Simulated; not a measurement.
# Tl2Ti2P2S10, PBE: a self-consistent calculation at fixed positions

Program: an electronic-structure code (development build), plane waves with its own PAW datasets. The cell is disordered. It was generated, and needn't be a real material.

## Input

Lengths are in Å, energies in eV and positions fractional. Keys for the starting density, mixing and convergence are left out.

```yaml
crystal:
  lattice:
    - [7.714416, -0.119926, -0.293361]
    - [0.5339, 8.530007, -0.54896]
    - [-0.363833, -0.358065, 6.39048]
  atoms:
    - { symbol: Tl, position: [0.583608, 0.658878, 0.184487] }
    - { symbol: Tl, position: [0.130953, 0.228878, 0.723499] }
    - { symbol: Ti, position: [0.924717, 0.604051, 0.783303] }
    - { symbol: Ti, position: [0.495641, 0.785026, 0.696652] }
    - { symbol: P, position: [0.107002, 0.83505, 0.410375] }
    - { symbol: P, position: [0.523124, 0.155512, 0.809601] }
    - { symbol: S, position: [0.808473, 0.237519, 0.403523] }
    - { symbol: S, position: [0.828332, 0.999385, 0.669459] }
    - { symbol: S, position: [0.148264, 0.911489, 0.908869] }
    - { symbol: S, position: [0.820039, 0.304965, 0.98994] }
    - { symbol: S, position: [0.280515, 0.486109, 0.505211] }
    - { symbol: S, position: [0.817102, 0.918123, 0.078666] }
    - { symbol: S, position: [0.483136, 0.319414, 0.208965] }
    - { symbol: S, position: [0.122493, 0.183945, 0.196686] }
    - { symbol: S, position: [0.960175, 0.540315, 0.285895] }
    - { symbol: S, position: [0.424291, 0.047564, 0.384874] }
kpoints:
  mp_grid: { grid: [3, 2, 3], shift: [0.0, 0.5, 0.5] }
magnetization:
  spin_polarized: false
scf:
  occupations: { method: fermi_dirac }
  lower_state_search: "off"
hamiltonian:
  pseudopotentials: { kind: paw }
  xc: pbe
basis:
  ecutwfc: 420
```

## Result

- Free energy: -38405.7743 eV per cell, -2400.3609 eV per atom (its zero depends on the PAW datasets)
- Energy extrapolated to zero smearing: -38405.4636 eV per cell
- Valence electrons: 120
- k-points at the start of the run: 9
- Spin: not polarised

Electrons near each atom are the smooth valence density's integral over a sphere (radii in Å: Tl 1.40, Ti 1.40, P 1.39, S 1.32). The spheres may overlap, only waves up to 11 Å⁻¹ are summed, and the values aren't ionic charges.

| Atom | Electrons |
|---|---|
| Tl 1 | 11.13 |
| Tl 2 | 11.16 |
| Ti 3 | 10.19 |
| Ti 4 | 10.22 |
| P 5 | 3.72 |
| P 6 | 3.85 |
| S 7 | 4.87 |
| S 8 | 4.90 |
| S 9 | 4.93 |
| S 10 | 4.95 |
| S 11 | 4.93 |
| S 12 | 4.91 |
| S 13 | 4.90 |
| S 14 | 4.87 |
| S 15 | 4.95 |
| S 16 | 4.90 |

Long-wave Fourier components of the smooth valence density, as its integral over the cell times exp(-iG·r), in electrons:

| h k l | d, Å | Re | Im |
|---|---|---|---|
| 0 1 0 | 8.493 | 1.29 | 0.28 |
| 1 0 0 | 7.681 | 5.62 | 4.29 |
| 0 0 1 | 6.337 | -0.45 | 6.81 |
| 1 1 0 | 5.808 | -11.1 | -15.7 |
| 1 -1 0 | 5.592 | 6.42 | 6.65 |
| 0 1 -1 | 5.396 | 2.39 | -5.28 |
| 1 0 -1 | 5.115 | -2.39 | -0.66 |
| 0 1 1 | 4.812 | -3.04 | 8.49 |
| 1 0 1 | 4.689 | 8.22 | 20.0 |
| 1 1 -1 | 4.638 | -0.05 | 6.42 |
| 0 2 0 | 4.247 | -14.5 | -10.0 |
| 1 -1 1 | 4.222 | 0.65 | -13.1 |
| 1 -1 -1 | 4.164 | 11.7 | -2.19 |
| 1 1 1 | 3.997 | 4.06 | -14.2 |

This state isn't known to be the ground state.
